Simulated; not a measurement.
# Pb2Ti2O6, r2SCAN +U: a self-consistent calculation at fixed positions

Program: an electronic-structure code (development build), plane waves with its own PAW datasets. The cell matches entry 9011193 of the Crystallography Open Database, at 1.006 times its volume per atom.

## Input

Lengths are in Å, energies in eV and positions fractional. Keys for the starting density, mixing and convergence are left out.

```yaml
crystal:
  lattice:
    - [3.97778912, 3.97778912, 0.0]
    - [3.97778912, -3.97778912, 0.0]
    - [0.0, 0.0, 3.97778912]
  atoms:
    - { symbol: Pb, position: [0.0, 0.0, 0.0] }
    - { symbol: Pb, position: [0.5, 0.5, 0.0] }
    - { symbol: Ti, position: [0.0, 0.5, 0.5] }
    - { symbol: Ti, position: [0.5, 0.0, 0.5] }
    - { symbol: O, position: [0.0, 0.5, 0.0] }
    - { symbol: O, position: [0.5, 0.0, 0.0] }
    - { symbol: O, position: [0.25, 0.25, 0.5] }
    - { symbol: O, position: [0.75, 0.75, 0.5] }
    - { symbol: O, position: [0.25, 0.75, 0.5] }
    - { symbol: O, position: [0.75, 0.25, 0.5] }
kpoints:
  mp_grid: { grid: [3, 3, 5], shift: [0.0, 0.0, 0.0] }
magnetization:
  spin_polarized: false
scf:
  occupations: { method: tetrahedron }
hamiltonian:
  pseudopotentials: { kind: paw }
  xc: r2scan
  hubbard:
    projectors: all-electron-ortho-atomic
    sites: [{ species: Ti, l: d, u_eff: 4.94 }]
basis:
  ecutwfc: 500
```

## Result

- Free energy: -32263.4155 eV per cell, -3226.3416 eV per atom (its zero depends on the PAW datasets)
- Valence electrons: 88
- k-points at the start of the run: 9
- Spin: not polarised

Electrons near each atom are the smooth valence density's integral over a sphere (radii in Å: Pb 1.40, Ti 1.40, O 0.95). The spheres may overlap, only waves up to 11 Å⁻¹ are summed, and the values aren't ionic charges.

| Atom | Electrons |
|---|---|
| Pb 1 | 11.76 |
| Pb 2 | 11.76 |
| Ti 3 | 11.56 |
| Ti 4 | 11.56 |
| O 5 | 5.74 |
| O 6 | 5.74 |
| O 7 | 5.74 |
| O 8 | 5.74 |
| O 9 | 5.74 |
| O 10 | 5.74 |

Eigenvalues of the Hubbard occupation matrices (for one spin):

- Ti 3 3d: 0.14 0.14 0.14 0.28 0.29
- Ti 4 3d: 0.14 0.14 0.14 0.28 0.29

Long-wave Fourier components of the smooth valence density, as its integral over the cell times exp(-iG·r), in electrons:

| h k l | d, Å | Re | Im |
|---|---|---|---|
| 0 0 1 | 3.978 | -8.53 | 0.00 |
| 1 1 0 | 3.978 | -8.53 | 0.00 |
| 1 -1 0 | 3.978 | -8.53 | 0.00 |
| 0 2 0 | 2.813 | 18.5 | 0.00 |
| 1 1 1 | 2.813 | 18.5 | 0.00 |
| 1 1 -1 | 2.813 | 18.5 | 0.00 |
| 1 -1 1 | 2.813 | 18.5 | 0.00 |
| 1 -1 -1 | 2.813 | 18.5 | 0.00 |
| 2 0 0 | 2.813 | 18.5 | 0.00 |
| 0 2 1 | 2.297 | 21.5 | 0.00 |
| 0 2 -1 | 2.297 | 21.5 | 0.00 |
| 2 0 1 | 2.297 | 21.5 | 0.00 |
| 2 0 -1 | 2.297 | 21.5 | 0.00 |
| 0 0 2 | 1.989 | 36.1 | 0.00 |

This state isn't known to be the ground state.
